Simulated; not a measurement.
# I2Ag2, PBE: a self-consistent calculation at fixed positions

Program: an electronic-structure code (development build), plane waves with its own PAW datasets. The cell is strained, with displaced atoms. It was generated, and needn't be a real material.

## Input

Lengths are in Å, energies in eV and positions fractional. Keys for the starting density, mixing and convergence are left out.

```yaml
crystal:
  lattice:
    - [4.647321, -0.010199, -0.076713]
    - [-0.010199, 4.573726, -0.152908]
    - [-0.100498, -0.200316, 5.980116]
  atoms:
    - { symbol: I, position: [0.610789, 0.997401, 0.325095] }
    - { symbol: I, position: [0.028308, 0.494148, 0.698646] }
    - { symbol: Ag, position: [0.026917, 0.92398, 0.026953] }
    - { symbol: Ag, position: [0.464254, 0.534548, 0.00645] }
kpoints:
  mp_grid: { grid: [4, 4, 3], shift: [0.5, 0.0, 0.5] }
magnetization:
  spin_polarized: false
scf:
  occupations: { method: fermi_dirac }
  lower_state_search: "off"
hamiltonian:
  pseudopotentials: { kind: paw }
  xc: pbe
basis:
  ecutwfc: 420
```

## Result

- Free energy: -30207.4314 eV per cell, -7551.8579 eV per atom (its zero depends on the PAW datasets)
- Energy extrapolated to zero smearing: -30207.4314 eV per cell
- Valence electrons: 72
- k-points at the start of the run: 24
- Spin: not polarised

Electrons near each atom are the smooth valence density's integral over a sphere (radii in Å: I 1.40, Ag 1.40). The spheres may overlap, only waves up to 11 Å⁻¹ are summed, and the values aren't ionic charges.

| Atom | Electrons |
|---|---|
| I 1 | 15.09 |
| I 2 | 15.10 |
| Ag 3 | 18.03 |
| Ag 4 | 17.98 |

Long-wave Fourier components of the smooth valence density, as its integral over the cell times exp(-iG·r), in electrons:

| h k l | d, Å | Re | Im |
|---|---|---|---|
| 0 0 1 | 5.968 | 22.3 | -2.68 |
| 1 0 0 | 4.645 | 3.07 | 0.00 |
| 0 1 0 | 4.566 | -1.38 | 10.4 |
| 0 1 -1 | 3.749 | -4.93 | 33.2 |
| 1 0 -1 | 3.727 | -7.82 | -25.8 |
| 1 0 1 | 3.607 | 8.47 | 8.80 |
| 0 1 1 | 3.514 | -1.20 | -13.1 |
| 1 -1 0 | 3.266 | 3.99 | 7.06 |
| 1 1 0 | 3.246 | 6.98 | 12.5 |
| 0 0 2 | 2.984 | 10.4 | -3.11 |
| 1 1 -1 | 2.941 | 25.8 | 5.50 |
| 1 -1 1 | 2.895 | 29.8 | -10.2 |
| 1 -1 -1 | 2.836 | 24.1 | -1.01 |
| 1 1 1 | 2.770 | 33.9 | -4.15 |

This state isn't known to be the ground state.
